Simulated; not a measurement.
# CsGdS2, r2SCAN: a self-consistent calculation at fixed positions

Program: an electronic-structure code (development build), plane waves with its own PAW datasets. The cell is strained, with displaced atoms. It was generated, and needn't be a real material.

## Input

Lengths are in Å, energies in eV and positions fractional. Keys for the starting density, mixing and convergence are left out.

```yaml
crystal:
  lattice:
    - [1.994976, 3.477068, -0.025257]
    - [-2.048658, 3.508061, -0.014982]
    - [-2.050762, 1.134464, 7.743308]
  atoms:
    - { symbol: Cs, position: [0.926968, 0.034582, 0.016053] }
    - { symbol: Gd, position: [0.458739, 0.041185, 0.482163] }
    - { symbol: S, position: [0.208729, 0.545704, 0.704551] }
    - { symbol: S, position: [0.698246, 0.497043, 0.297178] }
kpoints:
  mp_grid: { grid: [5, 5, 3], shift: [0.0, 0.5, 0.0] }
magnetization:
  spin_polarized: false
scf:
  occupations: { method: fermi_dirac }
  lower_state_search: standard
hamiltonian:
  pseudopotentials: { kind: paw }
  xc: r2scan
basis:
  ecutwfc: 500
```

## Result

- Free energy: -16843.1322 eV per cell, -4210.7831 eV per atom (its zero depends on the PAW datasets)
- Energy extrapolated to zero smearing: -16843.0450 eV per cell
- Valence electrons: 39
- k-points at the start of the run: 38
- Spin: not polarised

Electrons near each atom are the smooth valence density's integral over a sphere (radii in Å: Cs 1.40, Gd 1.40, S 1.32). The spheres may overlap, only waves up to 11 Å⁻¹ are summed, and the values aren't ionic charges.

| Atom | Electrons |
|---|---|
| Cs 1 | 6.75 |
| Gd 2 | 15.74 |
| S 3 | 5.31 |
| S 4 | 5.48 |

Long-wave Fourier components of the smooth valence density, as its integral over the cell times exp(-iG·r), in electrons:

| h k l | d, Å | Re | Im |
|---|---|---|---|
| 0 0 1 | 7.744 | -11.8 | -2.49 |
| 0 0 2 | 3.872 | 10.2 | 1.97 |
| 0 1 1 | 3.482 | -6.92 | 0.39 |
| 1 1 0 | 3.459 | -6.63 | 1.09 |
| 1 0 0 | 3.433 | -7.98 | -1.31 |
| 0 1 0 | 3.372 | 8.35 | -2.88 |
| 1 0 -1 | 3.340 | 8.57 | 1.81 |
| 1 1 1 | 3.333 | 8.63 | 0.81 |
| 0 1 2 | 3.010 | 18.2 | -2.32 |
| 1 1 -1 | 3.008 | 18.0 | 0.65 |
| 1 0 1 | 2.969 | 17.4 | 6.25 |
| 0 1 -1 | 2.809 | -4.62 | 3.00 |
| 1 0 -2 | 2.797 | -5.23 | 2.02 |
| 1 1 2 | 2.776 | -5.26 | -1.78 |

This state isn't known to be the ground state.
